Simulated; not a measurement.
# NaReRb2Cl6B, PBE: a self-consistent calculation at fixed positions

Program: an electronic-structure code (development build), plane waves with its own PAW datasets. The cell is a crystal's, with a point defect. It was generated, and needn't be a real material.

## Input

Lengths are in Å, energies in eV and positions fractional. Keys for the starting density, mixing and convergence are left out.

```yaml
crystal:
  lattice:
    - [4.8e-05, 5.217437, 5.218706]
    - [5.362159, -0.143073, 5.361828]
    - [5.223997, 5.222396, -0.004911]
  atoms:
    - { symbol: Na, position: [0.998992, 0.014047, 0.980909] }
    - { symbol: Re, position: [0.521011, 0.484353, 0.507069] }
    - { symbol: Rb, position: [0.250658, 0.257387, 0.240004] }
    - { symbol: Rb, position: [0.747997, 0.741081, 0.760446] }
    - { symbol: Cl, position: [0.759141, 0.264609, 0.255997] }
    - { symbol: Cl, position: [0.254126, 0.738203, 0.255115] }
    - { symbol: Cl, position: [0.272156, 0.752941, 0.732571] }
    - { symbol: Cl, position: [0.748731, 0.247113, 0.756545] }
    - { symbol: Cl, position: [0.263975, 0.25427, 0.742594] }
    - { symbol: Cl, position: [0.764523, 0.761496, 0.240878] }
    - { symbol: B, position: [0.539722, 0.465032, 0.158496] }
kpoints:
  mp_grid: { grid: [3, 3, 3], shift: [0.0, 0.0, 0.5] }
magnetization:
  spin_polarized: false
scf:
  occupations: { method: fermi_dirac }
  lower_state_search: "off"
hamiltonian:
  pseudopotentials: { kind: paw }
  xc: pbe
basis:
  ecutwfc: 420
```

## Result

- Free energy: -25528.4935 eV per cell, -2320.7721 eV per atom (its zero depends on the PAW datasets)
- Energy extrapolated to zero smearing: -25528.3728 eV per cell
- Valence electrons: 87
- k-points at the start of the run: 14
- Spin: not polarised

Electrons near each atom are the smooth valence density's integral over a sphere (radii in Å: Na 1.40, Re 1.40, Rb 1.40, Cl 1.28, B 1.15). The spheres may overlap, only waves up to 11 Å⁻¹ are summed, and the values aren't ionic charges.

| Atom | Electrons |
|---|---|
| Na 1 | 8.36 |
| Re 2 | 13.21 |
| Rb 3 | 7.44 |
| Rb 4 | 7.45 |
| Cl 5 | 6.42 |
| Cl 6 | 6.19 |
| Cl 7 | 6.19 |
| Cl 8 | 6.22 |
| Cl 9 | 6.20 |
| Cl 10 | 6.18 |
| B 11 | 2.69 |

Long-wave Fourier components of the smooth valence density, as its integral over the cell times exp(-iG·r), in electrons:

| h k l | d, Å | Re | Im |
|---|---|---|---|
| 0 1 0 | 6.274 | -8.33 | -2.31 |
| 0 0 1 | 6.060 | -3.08 | -0.33 |
| 1 1 1 | 6.053 | -3.65 | -0.42 |
| 1 0 0 | 6.053 | -7.69 | 2.21 |
| 0 1 1 | 5.290 | 16.4 | 2.79 |
| 1 1 0 | 5.290 | 20.0 | -0.93 |
| 1 0 1 | 5.289 | 16.7 | 0.39 |
| 0 1 -1 | 3.792 | 17.5 | -2.30 |
| 1 2 1 | 3.789 | 17.5 | 4.52 |
| 1 -1 0 | 3.789 | 20.1 | -1.93 |
| 1 0 -1 | 3.694 | 17.1 | -0.07 |
| 1 1 2 | 3.693 | 17.9 | -0.78 |
| 2 1 1 | 3.690 | 17.3 | -0.16 |
| 1 2 0 | 3.245 | -3.52 | -1.90 |

This state isn't known to be the ground state.
